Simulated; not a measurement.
# TmBr4, r2SCAN: a self-consistent calculation at fixed positions

Program: an electronic-structure code (development build), plane waves with its own PAW datasets. The system is an isolated atom, molecule or cluster in a periodic box.

## Input

Lengths are in Å, energies in eV and positions fractional. Keys for the starting density, mixing and convergence are left out.

```yaml
crystal:
  lattice:
    - [14.732236, 0.0, 0.0]
    - [0.0, 14.732236, 0.0]
    - [0.0, 0.0, 14.732236]
  atoms:
    - { symbol: Tm, position: [0.5, 0.5, 0.5], spin: 2 }
    - { symbol: Br, position: [0.622992802, 0.622992802, 0.622992802] }
    - { symbol: Br, position: [0.622992802, 0.377007198, 0.377007198] }
    - { symbol: Br, position: [0.377007198, 0.622992802, 0.377007198] }
    - { symbol: Br, position: [0.377007198, 0.377007198, 0.622992802] }
kpoints:
  mp_grid: { grid: [1, 1, 1], shift: [0.0, 0.0, 0.0] }
magnetization:
  spin_polarized: true
scf:
  occupations: { method: fermi_dirac }
hamiltonian:
  pseudopotentials: { kind: paw }
  xc: r2scan
basis:
  ecutwfc: 500
```

## Result

- Free energy: -24097.5132 eV per cell, -4819.5026 eV per atom (its zero depends on the PAW datasets)
- Energy extrapolated to zero smearing: -24097.3191 eV per cell
- Valence electrons: 51
- k-points at the start of the run: 1 (the crystal's symmetry wasn't imposed)
- Spin: collinear
- Total spin moment of the cell: about 2.9 μB

Electrons near each atom are the smooth valence density's integral over a sphere (radii in Å: Tm 1.40, Br 1.40). The spheres may overlap, only waves up to 11 Å⁻¹ are summed, and the values aren't ionic charges. The spin moments are the program's own, from other spheres that don't overlap.

| Atom | Electrons | Spin moment, μB |
|---|---|---|
| Tm 1 | 20.39 | 1.61 |
| Br 2 | 5.92 | 0.27 |
| Br 3 | 5.92 | 0.27 |
| Br 4 | 5.92 | 0.27 |
| Br 5 | 5.92 | 0.26 |

Long-wave Fourier components of the smooth valence density, as its integral over the cell times exp(-iG·r), in electrons:

| h k l | d, Å | Re | Im |
|---|---|---|---|
| 0 0 1 | 14.732 | -41.6 | 0.00 |
| 0 1 0 | 14.732 | -41.6 | 0.00 |
| 1 0 0 | 14.732 | -41.6 | 0.00 |
| 0 1 1 | 10.417 | 35.1 | 0.00 |
| 0 1 -1 | 10.417 | 35.1 | 0.00 |
| 1 0 1 | 10.417 | 35.1 | 0.00 |
| 1 0 -1 | 10.417 | 35.1 | 0.00 |
| 1 1 0 | 10.417 | 35.1 | 0.00 |
| 1 -1 0 | 10.417 | 35.1 | 0.00 |
| 1 1 1 | 8.506 | -30.4 | -8.66 |
| 1 1 -1 | 8.506 | -30.4 | 8.66 |
| 1 -1 1 | 8.506 | -30.4 | 8.66 |
| 1 -1 -1 | 8.506 | -30.4 | -8.66 |
| 0 0 2 | 7.366 | 21.3 | 0.00 |

This state isn't known to be the ground state.
